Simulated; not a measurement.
# CrB4, PBE with spin-orbit coupling: a self-consistent calculation at fixed positions

Program: an electronic-structure code (development build), plane waves with its own PAW datasets. The cell matches entry 1511720 of the Crystallography Open Database, at 1.026 times its volume per atom.

## Input

Lengths are in Å, energies in eV and positions fractional. Keys for the starting density, mixing and convergence are left out.

```yaml
crystal:
  lattice:
    - [-2.3923088, 2.76203979, 1.44518829]
    - [2.3923088, -2.76203979, 1.44518829]
    - [2.3923088, 2.76203979, -1.44518829]
  atoms:
    - { symbol: Cr, position: [0.0, 0.0, 0.0], spin: 3, spin_axis: [0.60882, 0.70291, -0.36778] }
    - { symbol: B, position: [0.3455, 0.1751, 0.5206] }
    - { symbol: B, position: [0.6545, 0.8249, 0.4794] }
    - { symbol: B, position: [0.6545, 0.1751, 0.8296] }
    - { symbol: B, position: [0.3455, 0.8249, 0.1704] }
kpoints:
  mp_grid: { grid: [7, 7, 5], shift: [0.0, 0.0, 0.5] }
magnetization:
  noncollinear: true
  spin_orbit: true
scf:
  occupations: { method: fermi_dirac }
hamiltonian:
  pseudopotentials: { kind: paw_fr }
  xc: pbe
basis:
  ecutwfc: 420
```

## Result

- Free energy: -4002.5763 eV per cell, -800.5153 eV per atom (its zero depends on the PAW datasets)
- Energy extrapolated to zero smearing: -4002.5668 eV per cell
- Valence electrons: 26
- k-points at the start of the run: 123
- Spin: spinor wavefunctions, with every site's spin moment under 0.01 μB

Electrons near each atom are the smooth valence density's integral over a sphere (radii in Å: Cr 1.40, B 1.15). The spheres may overlap, only waves up to 11 Å⁻¹ are summed, and the values aren't ionic charges.

| Atom | Electrons |
|---|---|
| Cr 1 | 14.46 |
| B 2 | 3.39 |
| B 3 | 3.39 |
| B 4 | 3.39 |
| B 5 | 3.39 |

Long-wave Fourier components of the smooth valence density, as its integral over the cell times exp(-iG·r), in electrons:

| h k l | d, Å | Re | Im |
|---|---|---|---|
| 0 0 1 | 3.617 | 8.71 | 0.00 |
| 1 -1 0 | 3.617 | 8.71 | 0.00 |
| 1 -1 1 | 2.762 | 7.07 | 0.00 |
| 0 1 -1 | 2.561 | 6.01 | 0.00 |
| 1 0 0 | 2.561 | 6.01 | 0.00 |
| 1 0 -1 | 2.474 | 9.97 | 0.00 |
| 0 1 0 | 2.474 | 9.98 | 0.00 |
| 1 -1 -1 | 2.392 | 5.77 | 0.00 |
| 0 1 -2 | 1.843 | 5.64 | 0.00 |
| 1 0 1 | 1.843 | 5.64 | 0.00 |
| 1 -2 1 | 1.843 | 5.64 | 0.00 |
| 2 -1 0 | 1.843 | 5.64 | 0.00 |
| 0 0 2 | 1.808 | 5.89 | 0.00 |
| 2 -2 0 | 1.808 | 5.89 | 0.00 |

This state isn't known to be the ground state.
